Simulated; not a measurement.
# Cs2Sm2Br2S6, PBE: a self-consistent calculation at fixed positions

Program: an electronic-structure code (development build), plane waves with its own PAW datasets. The cell is a known structure type with other elements put in, then strained and with its atoms displaced. It was generated, and needn't be a real material.

## Input

Lengths are in Å, energies in eV and positions fractional. Keys for the starting density, mixing and convergence are left out.

```yaml
crystal:
  lattice:
    - [4.226832, -0.054464, -0.05535]
    - [2.214103, -7.604455, 0.036398]
    - [0.14362, 0.089931, -11.138117]
  atoms:
    - { symbol: Cs, position: [0.852231, 0.476559, 0.770371] }
    - { symbol: Cs, position: [0.270349, 0.486319, 0.248411] }
    - { symbol: Sm, position: [0.954345, 0.019482, 0.994056] }
    - { symbol: Sm, position: [0.994903, 0.966791, 0.475087] }
    - { symbol: Br, position: [0.442452, 0.11332, 0.721148] }
    - { symbol: Br, position: [0.591086, 0.888238, 0.25901] }
    - { symbol: S, position: [0.306846, 0.236098, 0.956354] }
    - { symbol: S, position: [0.663467, 0.744169, 0.433584] }
    - { symbol: S, position: [0.615329, 0.751305, 0.079635] }
    - { symbol: S, position: [0.300839, 0.264699, 0.538588] }
    - { symbol: S, position: [0.068774, 0.856495, 0.734955] }
    - { symbol: S, position: [0.901533, 0.099179, 0.249343] }
kpoints:
  mp_grid: { grid: [5, 3, 2], shift: [0.0, 0.5, 0.0] }
magnetization:
  spin_polarized: false
scf:
  occupations: { method: fermi_dirac }
  lower_state_search: "off"
hamiltonian:
  pseudopotentials: { kind: paw }
  xc: pbe
basis:
  ecutwfc: 420
```

## Result

- Free energy: -38807.8424 eV per cell, -3233.9869 eV per atom (its zero depends on the PAW datasets)
- Energy extrapolated to zero smearing: -38807.0166 eV per cell
- Valence electrons: 100
- k-points at the start of the run: 16
- Spin: not polarised

Electrons near each atom are the smooth valence density's integral over a sphere (radii in Å: Cs 1.40, Sm 1.40, Br 1.40, S 1.32). The spheres may overlap, only waves up to 11 Å⁻¹ are summed, and the values aren't ionic charges.

| Atom | Electrons |
|---|---|
| Cs 1 | 6.72 |
| Cs 2 | 6.70 |
| Sm 3 | 13.62 |
| Sm 4 | 13.68 |
| Br 5 | 6.03 |
| Br 6 | 6.34 |
| S 7 | 5.33 |
| S 8 | 5.43 |
| S 9 | 5.31 |
| S 10 | 5.18 |
| S 11 | 5.14 |
| S 12 | 5.34 |

Long-wave Fourier components of the smooth valence density, as its integral over the cell times exp(-iG·r), in electrons:

| h k l | d, Å | Re | Im |
|---|---|---|---|
| 0 0 1 | 11.134 | -0.99 | -3.97 |
| 0 1 0 | 7.574 | 29.8 | 0.46 |
| 0 1 -1 | 6.313 | -8.97 | -2.21 |
| 0 1 1 | 6.214 | 7.34 | -7.03 |
| 0 0 2 | 5.567 | 7.07 | 3.85 |
| 0 1 -2 | 4.523 | 20.4 | -3.18 |
| 0 1 2 | 4.450 | 19.2 | 0.92 |
| 1 1 0 | 4.098 | 5.57 | 5.28 |
| 1 0 0 | 4.042 | 15.6 | 2.41 |
| 1 1 1 | 3.872 | 3.48 | -5.79 |
| 1 0 1 | 3.836 | 3.16 | 5.87 |
| 1 1 -1 | 3.820 | -1.47 | 0.48 |
| 0 2 0 | 3.787 | 15.1 | 3.54 |
| 1 0 -1 | 3.764 | -3.59 | -0.77 |

This state isn't known to be the ground state.
